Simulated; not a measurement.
# Ta5As4, RPBE: a self-consistent calculation at fixed positions

Program: an electronic-structure code (development build), plane waves with its own PAW datasets. The cell is strained, with displaced atoms. It was generated, and needn't be a real material.

## Input

Lengths are in Å, energies in eV and positions fractional. Keys for the starting density, mixing and convergence are left out.

```yaml
crystal:
  lattice:
    - [-0.004437, 0.068096, 3.417194]
    - [4.880123, -4.808061, 1.604993]
    - [4.927082, 4.850582, -1.617668]
  atoms:
    - { symbol: Ta, position: [0.998683, 0.027871, 0.008197] }
    - { symbol: As, position: [0.251459, 0.779184, 0.315705] }
    - { symbol: As, position: [0.055924, 0.673593, 0.771168] }
    - { symbol: As, position: [0.654542, 0.218715, 0.670905] }
    - { symbol: As, position: [0.920463, 0.35616, 0.239747] }
    - { symbol: Ta, position: [0.352585, 0.895298, 0.690061] }
    - { symbol: Ta, position: [0.290488, 0.324907, 0.934627] }
    - { symbol: Ta, position: [0.682745, 0.043216, 0.307061] }
    - { symbol: Ta, position: [0.74579, 0.691873, 0.053102] }
kpoints:
  mp_grid: { grid: [6, 3, 3], shift: [0.0, 0.5, 0.5] }
magnetization:
  spin_polarized: false
scf:
  occupations: { method: fermi_dirac, width: 0.0485 }
  lower_state_search: "off"
hamiltonian:
  pseudopotentials: { kind: paw }
  xc: rpbe
basis:
  ecutwfc: 420
```

## Result

- Free energy: -69172.3304 eV per cell, -7685.8145 eV per atom (its zero depends on the PAW datasets)
- Energy extrapolated to zero smearing: -69172.3164 eV per cell
- Valence electrons: 125
- k-points at the start of the run: 28
- Spin: not polarised

Electrons near each atom are the smooth valence density's integral over a sphere (radii in Å: Ta 1.40, As 1.40). The spheres may overlap, only waves up to 11 Å⁻¹ are summed, and the values aren't ionic charges.

| Atom | Electrons |
|---|---|
| Ta 1 | 11.74 |
| As 2 | 14.68 |
| As 3 | 14.89 |
| As 4 | 14.32 |
| As 5 | 14.27 |
| Ta 6 | 11.59 |
| Ta 7 | 11.45 |
| Ta 8 | 11.53 |
| Ta 9 | 11.55 |

Long-wave Fourier components of the smooth valence density, as its integral over the cell times exp(-iG·r), in electrons:

| h k l | d, Å | Re | Im |
|---|---|---|---|
| 0 0 1 | 6.934 | 14.8 | -0.44 |
| 0 1 0 | 6.874 | 12.1 | 3.81 |
| 0 1 1 | 4.903 | -7.55 | -1.31 |
| 0 1 -1 | 4.860 | -6.76 | 0.12 |
| 0 0 2 | 3.467 | -27.3 | 0.17 |
| 0 2 0 | 3.437 | -23.6 | 3.32 |
| 1 0 0 | 3.263 | 11.2 | 0.68 |
| 1 0 -1 | 3.228 | 4.78 | 7.11 |
| 1 1 0 | 3.222 | 8.74 | 6.38 |
| 1 1 -1 | 3.183 | 6.99 | 0.54 |
| 0 1 2 | 3.107 | -4.70 | -5.84 |
| 0 2 1 | 3.090 | 14.6 | -10.1 |
| 0 1 -2 | 3.085 | 9.34 | -2.66 |
| 0 2 -1 | 3.069 | -9.12 | 4.28 |

This state isn't known to be the ground state.
